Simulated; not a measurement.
# Ru2Nb2, a composed functional: a self-consistent calculation at fixed positions

Program: an electronic-structure code (development build), plane waves with its own PAW datasets. The cell is disordered. It was generated, and needn't be a real material.

## Input

Lengths are in Å, energies in eV and positions fractional. Keys for the starting density, mixing and convergence are left out.

```yaml
crystal:
  lattice:
    - [3.700584, -0.193217, 0.299805]
    - [0.507532, 4.273008, -0.104013]
    - [0.020391, -0.564391, 3.973772]
  atoms:
    - { symbol: Ru, position: [0.589574, 0.401732, 0.195955] }
    - { symbol: Ru, position: [0.056755, 0.454742, 0.610919] }
    - { symbol: Nb, position: [0.951143, 0.883549, 0.210005] }
    - { symbol: Nb, position: [0.452698, 0.935213, 0.725022] }
kpoints:
  mp_grid: { grid: [5, 4, 5], shift: [0.5, 0.0, 0.5] }
magnetization:
  spin_polarized: false
scf:
  occupations: { method: methfessel_paxton, width: 0.1656 }
  lower_state_search: "off"
hamiltonian:
  pseudopotentials: { kind: paw }
  xc: { exchange: { b88: 0.52, slater: 0.48 }, correlation: lda }
basis:
  ecutwfc: 420
```

## Result

- Free energy: -20770.4232 eV per cell, -5192.6058 eV per atom (its zero depends on the PAW datasets)
- Energy extrapolated to zero smearing: -20770.4227 eV per cell
- Valence electrons: 58
- k-points at the start of the run: 51
- Spin: not polarised

Electrons near each atom are the smooth valence density's integral over a sphere (radii in Å: Ru 1.40, Nb 1.40). The spheres may overlap, only waves up to 11 Å⁻¹ are summed, and the values aren't ionic charges.

| Atom | Electrons |
|---|---|
| Ru 1 | 15.54 |
| Ru 2 | 15.51 |
| Nb 3 | 11.83 |
| Nb 4 | 11.68 |

Long-wave Fourier components of the smooth valence density, as its integral over the cell times exp(-iG·r), in electrons:

| h k l | d, Å | Re | Im |
|---|---|---|---|
| 0 1 0 | 4.233 | -6.53 | -0.75 |
| 0 0 1 | 3.938 | -4.33 | -3.41 |
| 1 0 0 | 3.690 | 1.04 | 2.20 |
| 0 1 -1 | 3.164 | 6.90 | -1.91 |
| 1 1 0 | 2.899 | -1.66 | 2.64 |
| 1 0 1 | 2.845 | 3.76 | 5.81 |
| 1 -1 0 | 2.677 | -4.13 | -4.63 |
| 0 1 1 | 2.666 | 2.59 | 3.22 |
| 1 0 -1 | 2.563 | -15.4 | 3.30 |
| 1 -1 1 | 2.430 | -4.61 | -22.9 |
| 1 1 -1 | 2.374 | 2.02 | 19.3 |
| 1 1 1 | 2.297 | 16.0 | -15.9 |
| 0 2 0 | 2.116 | 10.7 | 16.5 |
| 1 -1 -1 | 2.047 | 15.4 | 7.40 |

This state isn't known to be the ground state.
